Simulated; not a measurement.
# Cd3SbSe4, r2SCAN: a self-consistent calculation at fixed positions

Program: an electronic-structure code (development build), plane waves with its own PAW datasets. The cell is a known structure type with other elements put in, at an estimated volume, with no exact symmetry. It was generated, and needn't be a real material.

## Input

Lengths are in Å, energies in eV and positions fractional. Keys for the starting density, mixing and convergence are left out.

```yaml
crystal:
  lattice:
    - [0.08414719, 6.07673562, -0.01823719]
    - [6.02597615, 0.08414719, -0.03087667]
    - [3.08582452, 3.09861141, -5.88673231]
  atoms:
    - { symbol: Cd, position: [0.466334, 0.523784, 0.964241] }
    - { symbol: Sb, position: [0.016129, 0.00465, 0.977879] }
    - { symbol: Se, position: [0.664675, 0.659336, 0.230072] }
    - { symbol: Se, position: [0.347874, 0.826036, 0.786583] }
    - { symbol: Se, position: [0.130155, 0.134372, 0.276207] }
    - { symbol: Se, position: [0.883035, 0.3928, 0.790274] }
    - { symbol: Cd, position: [0.701456, 0.274068, 0.486754] }
    - { symbol: Cd, position: [0.224735, 0.699954, 0.533223] }
kpoints:
  mp_grid: { grid: [4, 4, 3], shift: [0.5, 0.5, 0.0] }
magnetization:
  spin_polarized: false
scf:
  occupations: { method: cold, width: 0.0794 }
  lower_state_search: "off"
hamiltonian:
  pseudopotentials: { kind: paw }
  xc: r2scan
basis:
  ecutwfc: 500
```

## Result

- Free energy: -53214.3403 eV per cell, -6651.7925 eV per atom (its zero depends on the PAW datasets)
- Energy extrapolated to zero smearing: -53214.3390 eV per cell
- Valence electrons: 139
- k-points at the start of the run: 24
- Spin: not polarised

Electrons near each atom are the smooth valence density's integral over a sphere (radii in Å: Cd 1.40, Sb 1.40, Se 1.40). The spheres may overlap, only waves up to 11 Å⁻¹ are summed, and the values aren't ionic charges.

| Atom | Electrons |
|---|---|
| Cd 1 | 19.23 |
| Sb 2 | 13.28 |
| Se 3 | 15.29 |
| Se 4 | 15.76 |
| Se 5 | 15.08 |
| Se 6 | 15.38 |
| Cd 7 | 18.72 |
| Cd 8 | 18.90 |

Long-wave Fourier components of the smooth valence density, as its integral over the cell times exp(-iG·r), in electrons:

| h k l | d, Å | Re | Im |
|---|---|---|---|
| 0 0 1 | 5.862 | 1.08 | 7.34 |
| 1 0 1 | 5.407 | 6.14 | -2.84 |
| 1 0 0 | 5.381 | -2.35 | -5.72 |
| 0 1 1 | 5.380 | -8.15 | -2.13 |
| 0 1 0 | 5.336 | -15.5 | 6.52 |
| 1 1 1 | 4.338 | -5.00 | 2.26 |
| 1 -1 0 | 4.219 | -3.95 | 1.17 |
| 1 1 2 | 3.506 | 65.9 | 58.0 |
| 1 1 0 | 3.468 | 48.9 | -36.4 |
| 1 -1 -1 | 3.429 | 46.9 | 52.3 |
| 1 -1 1 | 3.420 | 40.7 | -35.2 |
| 1 0 2 | 3.295 | -9.67 | -2.94 |
| 0 1 2 | 3.294 | 3.31 | -4.10 |
| 1 0 -1 | 3.278 | -11.6 | -0.17 |

This state isn't known to be the ground state.
